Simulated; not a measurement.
# Ba2O6Mn2, PBE0: a self-consistent calculation at fixed positions

Program: an electronic-structure code (development build), plane waves with its own PAW datasets. The cell matches entry 1524992 of the Crystallography Open Database, at 0.999 times its volume per atom.

## Input

Lengths are in Å, energies in eV and positions fractional. Keys for the starting density, mixing and convergence are left out.

```yaml
crystal:
  lattice:
    - [5.691952, 0.0, 0.0]
    - [-2.845976, 4.929377, 0.0]
    - [0.0, 0.0, 4.804272]
  atoms:
    - { symbol: Ba, position: [0.3333, 0.6667, 0.75] }
    - { symbol: Ba, position: [0.6666, 0.3333, 0.25] }
    - { symbol: O, position: [0.158, 0.316, 0.25] }
    - { symbol: O, position: [0.842, 0.158, 0.75] }
    - { symbol: O, position: [0.684, 0.842, 0.25] }
    - { symbol: O, position: [0.842, 0.684, 0.75] }
    - { symbol: O, position: [0.158, 0.842, 0.25] }
    - { symbol: O, position: [0.316, 0.158, 0.75] }
    - { symbol: Mn, position: [0.0, 0.0, 0.0] }
    - { symbol: Mn, position: [0.0, 0.0, 0.5] }
kpoints:
  mp_grid: { grid: [2, 2, 2], shift: [0, 0, 0] }
magnetization:
  spin_polarized: false
scf:
  occupations: { method: cold, width: 0.0163 }
hamiltonian:
  pseudopotentials: { kind: paw }
  xc: pbe0
basis:
  ecutwfc: 420
```

## Result

The hybrid ran on the mesh above. Its free energy and density were then corrected to a 4×4×4 mesh, by adding the change that a PBE run showed between the two meshes.

- Free energy: -23107.7896 eV per cell, -2310.7790 eV per atom (its zero depends on the PAW datasets)
- Valence electrons: 86
- k-points at the start of the run: 6
- Spin: not polarised

Electrons near each atom are the smooth valence density's integral over a sphere (radii in Å: Ba 1.40, O 0.95, Mn 1.40). The spheres may overlap, only waves up to 11 Å⁻¹ are summed, and the values aren't ionic charges.

| Atom | Electrons |
|---|---|
| Ba 1 | 7.34 |
| Ba 2 | 7.34 |
| O 3 | 5.65 |
| O 4 | 5.65 |
| O 5 | 5.65 |
| O 6 | 5.65 |
| O 7 | 5.65 |
| O 8 | 5.65 |
| Mn 9 | 15.60 |
| Mn 10 | 15.60 |

Long-wave Fourier components of the smooth valence density, as its integral over the cell times exp(-iG·r), in electrons:

| h k l | d, Å | Re | Im |
|---|---|---|---|
| 0 1 0 | 4.929 | 26.5 | 0.00 |
| 1 0 0 | 4.929 | 26.5 | 0.00 |
| 1 -1 0 | 4.929 | 26.5 | 0.00 |
| 0 1 1 | 3.441 | -0.05 | 0.00 |
| 0 1 -1 | 3.441 | 0.05 | 0.00 |
| 1 1 0 | 2.846 | 17.5 | 0.00 |
| 1 -2 0 | 2.846 | 17.5 | 0.00 |
| 2 -1 0 | 2.846 | 17.4 | 0.00 |
| 0 2 0 | 2.465 | 4.30 | 0.00 |
| 2 0 0 | 2.465 | 4.20 | 0.00 |
| 2 -2 0 | 2.465 | 4.20 | 0.00 |
| 1 1 1 | 2.449 | -0.03 | 0.00 |
| 1 1 -1 | 2.449 | 0.03 | 0.00 |
| 1 -2 1 | 2.449 | 0.03 | 0.00 |

This state isn't known to be the ground state.
